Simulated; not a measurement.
# SnYAu, r2SCAN: a self-consistent calculation at fixed positions

Program: an electronic-structure code (development build), plane waves with its own PAW datasets. The cell is a known structure type with other elements put in, then strained and with its atoms displaced. It was generated, and needn't be a real material.

## Input

Lengths are in Å, energies in eV and positions fractional. Keys for the starting density, mixing and convergence are left out.

```yaml
crystal:
  lattice:
    - [0.070454, 3.350111, 3.325999]
    - [3.443972, -0.018008, 3.41446]
    - [3.36275, 3.357351, 0.063214]
  atoms:
    - { symbol: Sn, position: [0.042328, 0.993189, 0.991216] }
    - { symbol: "Y", position: [0.534424, 0.498253, 0.482977] }
    - { symbol: Au, position: [0.249867, 0.242267, 0.241526] }
kpoints:
  mp_grid: { grid: [5, 5, 5], shift: [0.0, 0.0, 0.0] }
magnetization:
  spin_polarized: false
scf:
  occupations: { method: fermi_dirac }
  lower_state_search: "off"
hamiltonian:
  pseudopotentials: { kind: paw }
  xc: r2scan
basis:
  ecutwfc: 500
```

## Result

- Free energy: -23064.6008 eV per cell, -7688.2003 eV per atom (its zero depends on the PAW datasets)
- Energy extrapolated to zero smearing: -23064.5953 eV per cell
- Valence electrons: 44
- k-points at the start of the run: 63
- Spin: not polarised

Electrons near each atom are the smooth valence density's integral over a sphere (radii in Å: Sn 1.40, Y 1.40, Au 1.40). The spheres may overlap, only waves up to 11 Å⁻¹ are summed, and the values aren't ionic charges.

| Atom | Electrons |
|---|---|
| Sn 1 | 12.31 |
| Y 2 | 8.86 |
| Au 3 | 18.05 |

Long-wave Fourier components of the smooth valence density, as the integral over the cell of the density times exp(-iG·r), in electrons:

| h k l | d, Å | Re | Im |
|---|---|---|---|
| 0 1 0 | 3.948 | 3.89 | -13.9 |
| 1 1 1 | 3.920 | 1.63 | 13.2 |
| 0 0 1 | 3.822 | 3.94 | -14.2 |
| 1 0 0 | 3.811 | 3.01 | -15.1 |
| 0 1 1 | 3.365 | 1.96 | 0.27 |
| 1 0 1 | 3.363 | 1.76 | -3.23 |
| 1 1 0 | 3.336 | 1.62 | -3.79 |
| 1 2 1 | 2.425 | 19.7 | 0.25 |
| 1 -1 0 | 2.382 | 18.9 | -3.22 |
| 0 1 -1 | 2.377 | 19.3 | -0.50 |
| 1 1 2 | 2.375 | 19.2 | 0.73 |
| 2 1 1 | 2.360 | 18.3 | -2.89 |
| 1 0 -1 | 2.317 | 18.1 | -3.58 |
| 0 2 1 | 2.057 | 1.25 | 7.53 |

This state isn't known to be the ground state.
